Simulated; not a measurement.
# Fe2O2Cl2, PBE0: a self-consistent calculation at fixed positions

Program: an electronic-structure code (development build), plane waves with its own PAW datasets. The cell matches entry 9009191 of the Crystallography Open Database, at 1.033 times its volume per atom.

## Input

Lengths are in Å, energies in eV and positions fractional. Keys for the starting density, mixing and convergence are left out.

```yaml
crystal:
  lattice:
    - [3.79076725, 0.0, 0.0]
    - [0.0, 3.33587518, 0.0]
    - [0.0, 0.0, 7.73316518]
  atoms:
    - { symbol: Fe, position: [0.0, 0.5, 0.097], spin: 4.0 }
    - { symbol: Fe, position: [0.5, 0.0, 0.903], spin: 4.0 }
    - { symbol: O, position: [0.0, 0.0, 0.917] }
    - { symbol: O, position: [0.5, 0.5, 0.083] }
    - { symbol: Cl, position: [0.0, 0.0, 0.305] }
    - { symbol: Cl, position: [0.5, 0.5, 0.695] }
kpoints:
  mp_grid: { grid: [3, 3, 1], shift: [0, 0, 0] }
magnetization:
  spin_polarized: true
scf:
  occupations: { method: cold, width: 0.0369 }
hamiltonian:
  pseudopotentials: { kind: paw }
  xc: pbe0
basis:
  ecutwfc: 420
```

## Result

The hybrid ran on the mesh above. Its free energy and density were then corrected to a 5×5×3 mesh, by adding the change that a PBE run showed between the two meshes.

- Free energy: -12256.3448 eV per cell, -2042.7241 eV per atom (its zero depends on the PAW datasets)
- Valence electrons: 58
- k-points at the start of the run: 4
- Spin: collinear
- Total spin moment of the cell: about 10.4 μB

Electrons near each atom are the smooth valence density's integral over a sphere (radii in Å: Fe 1.40, O 0.95, Cl 1.28). The spheres may overlap, only waves up to 11 Å⁻¹ are summed, and the values aren't ionic charges. The spin moments are the program's own, from other spheres that don't overlap.

| Atom | Electrons | Spin moment, μB |
|---|---|---|
| Fe 1 | 15.77 | 3.90 |
| Fe 2 | 15.77 | 3.90 |
| O 3 | 5.80 | 0.42 |
| O 4 | 5.80 | 0.42 |
| Cl 5 | 6.31 | 0.22 |
| Cl 6 | 6.31 | 0.22 |

Long-wave Fourier components of the smooth valence density, as its integral over the cell times exp(-iG·r), in electrons:

| h k l | d, Å | Re | Im |
|---|---|---|---|
| 0 0 1 | 7.733 | 30.0 | 0.00 |
| 0 0 2 | 3.867 | 6.51 | 0.00 |
| 1 0 1 | 3.404 | 0.00 | -16.4 |
| 1 0 -1 | 3.404 | 0.00 | 16.4 |
| 0 1 1 | 3.063 | 0.00 | 10.5 |
| 0 1 -1 | 3.063 | 0.00 | -10.5 |
| 1 0 2 | 2.707 | 0.00 | -8.80 |
| 1 0 -2 | 2.707 | 0.00 | 8.80 |
| 0 0 3 | 2.578 | -0.53 | 0.00 |
| 0 1 2 | 2.526 | 0.00 | 29.0 |
| 0 1 -2 | 2.526 | 0.00 | -29.0 |
| 1 1 0 | 2.504 | -6.84 | 0.00 |
| 1 -1 0 | 2.504 | -6.84 | 0.00 |
| 1 1 1 | 2.382 | -10.7 | 0.00 |

This state isn't known to be the ground state. A hybrid can settle in a wrong state on a partly filled d or f shell, so these values are doubtful.
